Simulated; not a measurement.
# Ba2Bi2O6, PBE: a self-consistent calculation at fixed positions

Program: an electronic-structure code (development build), plane waves with its own PAW datasets. The cell matches entry 2100570 of the Crystallography Open Database, at 0.992 times its volume per atom.

## Input

Lengths are in Å, energies in eV and positions fractional. Keys for the starting density, mixing and convergence are left out.

```yaml
crystal:
  lattice:
    - [3.066491, 3.057377, 4.316883]
    - [3.066491, -3.057377, 4.316883]
    - [3.100962, 3.057377, -4.316883]
  atoms:
    - { symbol: Ba, position: [0.249, 0.5034, 0.2544] }
    - { symbol: Ba, position: [0.751, 0.4966, 0.7456] }
    - { symbol: Bi, position: [0.0, 0.0, 0.0] }
    - { symbol: Bi, position: [0.5, 0.0, 0.5] }
    - { symbol: O, position: [0.2611, 0.0664, 0.8053] }
    - { symbol: O, position: [0.7389, 0.9336, 0.1947] }
    - { symbol: O, position: [0.22253, 0.0043, 0.29777] }
    - { symbol: O, position: [0.29347, 0.4797, 0.70223] }
    - { symbol: O, position: [0.77747, 0.9957, 0.70223] }
    - { symbol: O, position: [0.70653, 0.5203, 0.29777] }
kpoints:
  mp_grid: { grid: [4, 4, 4], shift: [0.0, 0.0, 0.0] }
magnetization:
  spin_polarized: false
scf:
  occupations: { method: gaussian, width: 0.0528 }
  lower_state_search: "off"
hamiltonian:
  pseudopotentials: { kind: paw }
  xc: pbe
total_charge: 2
basis:
  ecutwfc: 420
```

## Result

- Free energy: -40118.8056 eV per cell, -4011.8806 eV per atom (its zero depends on the PAW datasets)
- Energy extrapolated to zero smearing: -40118.8022 eV per cell
- Valence electrons: 84
- k-points at the start of the run: 24
- Spin: not polarised

Electrons near each atom are the smooth valence density's integral over a sphere (radii in Å: Ba 1.40, Bi 1.40, O 0.95). The spheres may overlap, only waves up to 11 Å⁻¹ are summed, and the values aren't ionic charges.

| Atom | Electrons |
|---|---|
| Ba 1 | 7.29 |
| Ba 2 | 7.29 |
| Bi 3 | 12.51 |
| Bi 4 | 13.00 |
| O 5 | 5.55 |
| O 6 | 5.55 |
| O 7 | 5.56 |
| O 8 | 5.56 |
| O 9 | 5.56 |
| O 10 | 5.56 |

Long-wave Fourier components of the smooth valence density, as its integral over the cell times exp(-iG·r), in electrons:

| h k l | d, Å | Re | Im |
|---|---|---|---|
| 0 0 1 | 5.028 | -3.14 | 0.00 |
| 1 1 0 | 5.009 | -1.76 | 0.00 |
| 0 1 -1 | 4.990 | -1.77 | 0.00 |
| 1 0 0 | 4.990 | -1.77 | 0.00 |
| 0 1 0 | 4.342 | 19.1 | 0.00 |
| 1 0 1 | 4.342 | 19.1 | 0.00 |
| 1 1 -1 | 4.317 | 17.9 | 0.00 |
| 1 1 1 | 3.084 | 11.2 | 0.00 |
| 0 1 -2 | 3.066 | 14.7 | 0.00 |
| 1 0 -1 | 3.066 | 14.7 | 0.00 |
| 1 -1 1 | 3.057 | 13.8 | 0.00 |
| 1 2 -1 | 3.057 | 14.9 | 0.00 |
| 2 1 0 | 3.057 | 14.9 | 0.00 |
| 0 1 1 | 2.626 | 6.68 | 0.00 |

This state isn't known to be the ground state.
